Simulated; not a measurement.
# InNdAg2, a composed functional: a self-consistent calculation at fixed positions

Program: an electronic-structure code (development build), plane waves with its own PAW datasets. The cell is a known structure type with other elements put in, at an estimated volume. It was generated, and needn't be a real material.

## Input

Lengths are in Å, energies in eV and positions fractional. Keys for the starting density, mixing and convergence are left out.

```yaml
crystal:
  lattice:
    - [0.0, 3.462632, 3.462632]
    - [3.462632, 0.0, 3.462632]
    - [3.462632, 3.462632, 0.0]
  atoms:
    - { symbol: In, position: [0.0, 0.0, 0.0] }
    - { symbol: Nd, position: [0.5, 0.5, 0.5] }
    - { symbol: Ag, position: [0.25, 0.25, 0.25] }
    - { symbol: Ag, position: [0.75, 0.75, 0.75] }
kpoints:
  mp_grid: { grid: [3, 3, 3], shift: [0, 0, 0] }
magnetization:
  spin_polarized: false
scf:
  occupations: { method: fermi_dirac }
hamiltonian:
  pseudopotentials: { kind: paw }
  xc:
    exchange: pbe
    correlation: pbe
    exx: { coeff: 0.207, omega: 0.313 }
basis:
  ecutwfc: 420
```

## Result

The hybrid ran on the mesh above. Its free energy and density were then corrected to a 5×5×5 mesh, by adding the change that a PBE run showed between the two meshes.

- Free energy: -28118.6498 eV per cell, -7029.6625 eV per atom (its zero depends on the PAW datasets)
- Valence electrons: 65
- Spin: not polarised

Electrons near each atom are the smooth valence density's integral over a sphere (radii in Å: In 1.40, Nd 1.40, Ag 1.40). The spheres may overlap, only waves up to 11 Å⁻¹ are summed, and the values aren't ionic charges.

| Atom | Electrons |
|---|---|
| In 1 | 11.53 |
| Nd 2 | 11.58 |
| Ag 3 | 18.20 |
| Ag 4 | 18.20 |

Long-wave Fourier components of the smooth valence density, as its integral over the cell times exp(-iG·r), in electrons:

| h k l | d, Å | Re | Im |
|---|---|---|---|
| 0 1 0 | 3.998 | 0.60 | 0.00 |
| 1 0 0 | 3.998 | 0.60 | 0.00 |
| 0 0 1 | 3.998 | 0.60 | 0.00 |
| 1 1 1 | 3.998 | 0.60 | 0.00 |
| 1 1 0 | 3.463 | -11.6 | 0.00 |
| 0 1 1 | 3.463 | -11.6 | 0.00 |
| 1 0 1 | 3.463 | -11.6 | 0.00 |
| 1 -1 0 | 2.449 | 32.1 | 0.00 |
| 0 1 -1 | 2.449 | 32.1 | 0.00 |
| 1 0 -1 | 2.449 | 32.1 | 0.00 |
| 1 2 1 | 2.449 | 32.1 | 0.00 |
| 2 1 1 | 2.449 | 32.1 | 0.00 |
| 1 1 2 | 2.449 | 32.1 | 0.00 |
| 0 2 1 | 2.088 | 1.52 | 0.00 |

This state isn't known to be the ground state.
